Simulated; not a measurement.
# Si3Y4Au4, LDA: a self-consistent calculation at fixed positions

Program: an electronic-structure code (development build), plane waves with its own PAW datasets. The cell is a crystal's, with a point defect. It was generated, and needn't be a real material.

## Input

Lengths are in Å, energies in eV and positions fractional. Keys for the starting density, mixing and convergence are left out.

```yaml
crystal:
  lattice:
    - [6.392543, 3.727517, 0.148326]
    - [-2.098442, 3.67139, 0.021634]
    - [4.356968, 0.136386, 7.690664]
  atoms:
    - { symbol: Si, position: [0.290307, 0.389087, 0.750459] }
    - { symbol: Si, position: [0.781617, 0.892803, 0.771174] }
    - { symbol: Si, position: [0.184064, 0.130595, 0.274225] }
    - { symbol: "Y", position: [0.963144, 0.003985, 0.01869] }
    - { symbol: "Y", position: [0.514926, 0.506068, 0.962945] }
    - { symbol: "Y", position: [0.258876, 0.729824, 0.472272] }
    - { symbol: "Y", position: [0.740652, 0.218984, 0.508452] }
    - { symbol: Au, position: [0.064941, 0.601517, 0.201258] }
    - { symbol: Au, position: [0.542765, 0.131628, 0.231365] }
    - { symbol: Au, position: [0.449017, 0.919309, 0.752118] }
    - { symbol: Au, position: [0.938423, 0.351769, 0.759871] }
kpoints:
  mp_grid: { grid: [3, 5, 3], shift: [0.5, 0.0, 0.5] }
magnetization:
  spin_polarized: false
scf:
  occupations: { method: fermi_dirac, width: 0.1348 }
  lower_state_search: "off"
hamiltonian:
  pseudopotentials: { kind: paw }
  xc: lda
basis:
  ecutwfc: 420
```

## Result

- Free energy: -68275.9367 eV per cell, -6206.9033 eV per atom (its zero depends on the PAW datasets)
- Energy extrapolated to zero smearing: -68275.7698 eV per cell
- Valence electrons: 132
- k-points at the start of the run: 23
- Spin: not polarised

Electrons near each atom are the smooth valence density's integral over a sphere (radii in Å: Si 1.40, Y 1.40, Au 1.40). The spheres may overlap, only waves up to 11 Å⁻¹ are summed, and the values aren't ionic charges.

| Atom | Electrons |
|---|---|
| Si 1 | 3.57 |
| Si 2 | 3.77 |
| Si 3 | 3.54 |
| Y 4 | 8.90 |
| Y 5 | 8.99 |
| Y 6 | 8.83 |
| Y 7 | 8.83 |
| Au 8 | 18.03 |
| Au 9 | 17.95 |
| Au 10 | 18.20 |
| Au 11 | 18.20 |

Long-wave Fourier components of the smooth valence density, as its integral over the cell times exp(-iG·r), in electrons:

| h k l | d, Å | Re | Im |
|---|---|---|---|
| 0 0 1 | 7.622 | 8.49 | 4.08 |
| 1 0 1 | 6.760 | -3.42 | -1.07 |
| 1 0 0 | 6.552 | -1.33 | -1.00 |
| 1 0 2 | 4.268 | 2.50 | -3.29 |
| 1 0 -1 | 4.113 | 9.68 | 4.33 |
| 0 1 0 | 4.085 | 4.08 | -8.07 |
| 0 1 -1 | 4.064 | -5.36 | -0.54 |
| 0 0 2 | 3.811 | -32.9 | -5.04 |
| 2 0 1 | 3.698 | -6.75 | -1.38 |
| 1 1 0 | 3.684 | -2.67 | 4.79 |
| 1 -1 1 | 3.658 | -3.38 | -0.07 |
| 2 0 2 | 3.380 | -42.0 | -8.13 |
| 1 1 1 | 3.354 | 37.1 | 2.12 |
| 1 -1 2 | 3.312 | 35.9 | 10.4 |

This state isn't known to be the ground state.
